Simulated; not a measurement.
# LaCuGa3, a composed functional: a self-consistent calculation at fixed positions

Program: an electronic-structure code (development build), plane waves with its own PAW datasets. The cell is strained, with displaced atoms. It was generated, and needn't be a real material.

## Input

Lengths are in Å, energies in eV and positions fractional. Keys for the starting density, mixing and convergence are left out.

```yaml
crystal:
  lattice:
    - [0.016391, 4.423802, -0.003461]
    - [4.426631, 0.016391, 0.002131]
    - [2.218911, 2.224317, -5.398399]
  atoms:
    - { symbol: La, position: [0.150996, 0.128624, 0.728227] }
    - { symbol: Cu, position: [0.520013, 0.526946, 0.947906] }
    - { symbol: Ga, position: [0.88966, 0.391191, 0.238808] }
    - { symbol: Ga, position: [0.377962, 0.884981, 0.243451] }
    - { symbol: Ga, position: [0.764255, 0.763215, 0.4891] }
kpoints:
  mp_grid: { grid: [3, 3, 2], shift: [0, 0, 0] }
magnetization:
  spin_polarized: false
scf:
  occupations: { method: gaussian, width: 0.1379 }
hamiltonian:
  pseudopotentials: { kind: paw }
  xc: { exchange: pbesol, correlation: pbesol, exx: { coeff: 0.05 } }
basis:
  ecutwfc: 420
```

## Result

The hybrid ran on the mesh above. Its free energy and density were then corrected to a 5×5×4 mesh, by adding the change that a PBEsol run showed between the two meshes.

- Free energy: -23996.4874 eV per cell, -4799.2975 eV per atom (its zero depends on the PAW datasets)
- Valence electrons: 69
- k-points at the start of the run: 10
- Spin: not polarised

Electrons near each atom are the smooth valence density's integral over a sphere (radii in Å: La 1.40, Cu 1.40, Ga 1.40). The spheres may overlap, only waves up to 11 Å⁻¹ are summed, and the values aren't ionic charges.

| Atom | Electrons |
|---|---|
| La 1 | 8.10 |
| Cu 2 | 18.42 |
| Ga 3 | 11.99 |
| Ga 4 | 11.99 |
| Ga 5 | 12.20 |

Long-wave Fourier components of the smooth valence density, as its integral over the cell times exp(-iG·r), in electrons:

| h k l | d, Å | Re | Im |
|---|---|---|---|
| 0 0 1 | 5.398 | 5.31 | -10.3 |
| 0 1 0 | 4.097 | -11.3 | 9.17 |
| 1 0 1 | 4.096 | -12.2 | -9.94 |
| 0 1 1 | 4.094 | -12.5 | -8.28 |
| 1 0 0 | 4.091 | -11.3 | 7.01 |
| 1 1 1 | 3.141 | 9.75 | 0.83 |
| 1 -1 0 | 3.118 | 9.62 | -0.50 |
| 1 0 2 | 2.794 | -15.3 | 3.85 |
| 0 1 -1 | 2.794 | -17.0 | -4.30 |
| 0 1 2 | 2.791 | -16.0 | 4.01 |
| 1 0 -1 | 2.789 | -16.4 | -3.50 |
| 1 1 2 | 2.715 | 4.54 | 25.5 |
| 1 1 0 | 2.714 | 1.84 | -22.7 |
| 1 -1 1 | 2.702 | 2.93 | 24.7 |

This state isn't known to be the ground state.
